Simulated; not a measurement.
# COH3I, PBE: a self-consistent calculation at fixed positions

Program: an electronic-structure code (development build), plane waves with its own PAW datasets. The system is an isolated atom, molecule or cluster in a periodic box.

## Input

Lengths are in Å, energies in eV and positions fractional. Keys for the starting density, mixing and convergence are left out.

```yaml
crystal:
  lattice:
    - [12.807526, 0.0, 0.0]
    - [0.0, 13.158356, 0.0]
    - [0.0, 0.0, 12.899949]
  atoms:
    - { symbol: C, position: [0.490254217, 0.458862423, 0.457698444] }
    - { symbol: O, position: [0.486912682, 0.414664986, 0.562697294] }
    - { symbol: H, position: [0.428260787, 0.470219248, 0.439257544] }
    - { symbol: I, position: [0.584410807, 0.595491297, 0.481906307] }
    - { symbol: H, position: [0.54279805, 0.404508703, 0.412611661] }
    - { symbol: H, position: [0.415589193, 0.444222158, 0.587388339] }
kpoints:
  mp_grid: { grid: [1, 1, 1], shift: [0.0, 0.0, 0.0] }
magnetization:
  spin_polarized: false
scf:
  occupations: { method: fermi_dirac }
  lower_state_search: "off"
hamiltonian:
  pseudopotentials: { kind: paw }
  xc: pbe
basis:
  ecutwfc: 420
```

## Result

- Free energy: -8376.1027 eV per cell, -1396.0171 eV per atom (its zero depends on the PAW datasets)
- Energy extrapolated to zero smearing: -8376.1027 eV per cell
- Valence electrons: 30
- k-points at the start of the run: 1
- Spin: not polarised

Electrons near each atom are the smooth valence density's integral over a sphere (radii in Å: C 1.06, O 0.95, H 0.66, I 1.40). The spheres may overlap, only waves up to 11 Å⁻¹ are summed, and the values aren't ionic charges.

| Atom | Electrons |
|---|---|
| C 1 | 4.61 |
| O 2 | 5.82 |
| H 3 | 1.27 |
| I 4 | 15.11 |
| H 5 | 0.81 |
| H 6 | 0.89 |

Long-wave Fourier components of the smooth valence density, as its integral over the cell times exp(-iG·r), in electrons:

| h k l | d, Å | Re | Im |
|---|---|---|---|
| 0 1 0 | 13.158 | -25.0 | 4.29 |
| 0 0 1 | 12.900 | -28.1 | -0.93 |
| 1 0 0 | 12.807 | -26.6 | 7.11 |
| 0 1 1 | 9.212 | 25.2 | -3.62 |
| 0 1 -1 | 9.212 | 21.6 | -5.20 |
| 1 1 0 | 9.178 | 17.3 | -8.50 |
| 1 -1 0 | 9.178 | 27.2 | -2.62 |
| 1 0 1 | 9.089 | 26.0 | -6.25 |
| 1 0 -1 | 9.089 | 23.6 | -7.49 |
| 1 1 1 | 7.478 | -18.7 | 8.30 |
| 1 1 -1 | 7.478 | -13.5 | 8.71 |
| 1 -1 1 | 7.478 | -24.8 | 1.40 |
| 1 -1 -1 | 7.478 | -26.2 | 3.17 |
| 0 2 0 | 6.579 | 12.9 | -5.68 |

This state isn't known to be the ground state.
